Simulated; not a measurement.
# Ag5Se2Al, a composed functional: a self-consistent calculation at fixed positions

Program: an electronic-structure code (development build), plane waves with its own PAW datasets. The cell is a known structure type with other elements put in, then strained and with its atoms displaced. It was generated, and needn't be a real material.

## Input

Lengths are in Å, energies in eV and positions fractional. Keys for the starting density, mixing and convergence are left out.

```yaml
crystal:
  lattice:
    - [0.018891, 3.832318, 0.014282]
    - [3.945893, 0.018891, 0.017787]
    - [1.939463, 1.891134, -9.435166]
  atoms:
    - { symbol: Ag, position: [0.982723, 0.999489, 0.004287] }
    - { symbol: Se, position: [0.171851, 0.178117, 0.634879] }
    - { symbol: Se, position: [0.813736, 0.805741, 0.369876] }
    - { symbol: Ag, position: [0.597791, 0.090919, 0.819732] }
    - { symbol: Ag, position: [0.08316, 0.593614, 0.823155] }
    - { symbol: Ag, position: [0.41211, 0.901759, 0.1793] }
    - { symbol: Ag, position: [0.904884, 0.417652, 0.176441] }
    - { symbol: Al, position: [0.488583, 0.505495, 0.006985] }
kpoints:
  mp_grid: { grid: [4, 3, 1], shift: [0, 0, 0] }
magnetization:
  spin_polarized: false
scf:
  occupations: { method: cold, width: 0.0185 }
hamiltonian:
  pseudopotentials: { kind: paw }
  xc: { exchange: pbesol, correlation: pbesol, exx: { coeff: 0.208 } }
basis:
  ecutwfc: 420
```

## Result

The hybrid ran on the mesh above. Its free energy and density were then corrected to a 5×5×2 mesh, by adding the change that a PBEsol run showed between the two meshes.

- Free energy: -49100.3090 eV per cell, -6137.5386 eV per atom (its zero depends on the PAW datasets)
- Valence electrons: 130
- k-points at the start of the run: 7
- Spin: not polarised

Electrons near each atom are the smooth valence density's integral over a sphere (radii in Å: Ag 1.40, Se 1.40, Al 1.40). The spheres may overlap, only waves up to 11 Å⁻¹ are summed, and the values aren't ionic charges.

| Atom | Electrons |
|---|---|
| Ag 1 | 18.74 |
| Se 2 | 14.94 |
| Se 3 | 14.90 |
| Ag 4 | 18.48 |
| Ag 5 | 18.44 |
| Ag 6 | 18.54 |
| Ag 7 | 18.50 |
| Al 8 | 2.61 |

Long-wave Fourier components of the smooth valence density, as its integral over the cell times exp(-iG·r), in electrons:

| h k l | d, Å | Re | Im |
|---|---|---|---|
| 0 0 1 | 9.451 | 31.6 | -0.23 |
| 0 0 2 | 4.725 | -24.4 | -1.08 |
| 0 1 0 | 3.869 | 22.6 | 2.03 |
| 0 1 1 | 3.855 | 24.3 | 1.63 |
| 1 0 0 | 3.761 | 24.3 | 3.65 |
| 1 0 1 | 3.750 | 22.6 | 3.10 |
| 0 1 -1 | 3.358 | -10.6 | -1.20 |
| 0 1 2 | 3.331 | -9.12 | -1.20 |
| 1 0 -1 | 3.285 | -8.15 | 0.19 |
| 1 0 2 | 3.264 | -8.33 | 0.26 |
| 0 0 3 | 3.150 | -19.4 | -2.31 |
| 1 1 1 | 2.762 | -14.8 | 2.69 |
| 0 1 -2 | 2.742 | 28.6 | 0.86 |
| 1 -1 0 | 2.736 | -14.6 | 0.73 |

This state isn't known to be the ground state.
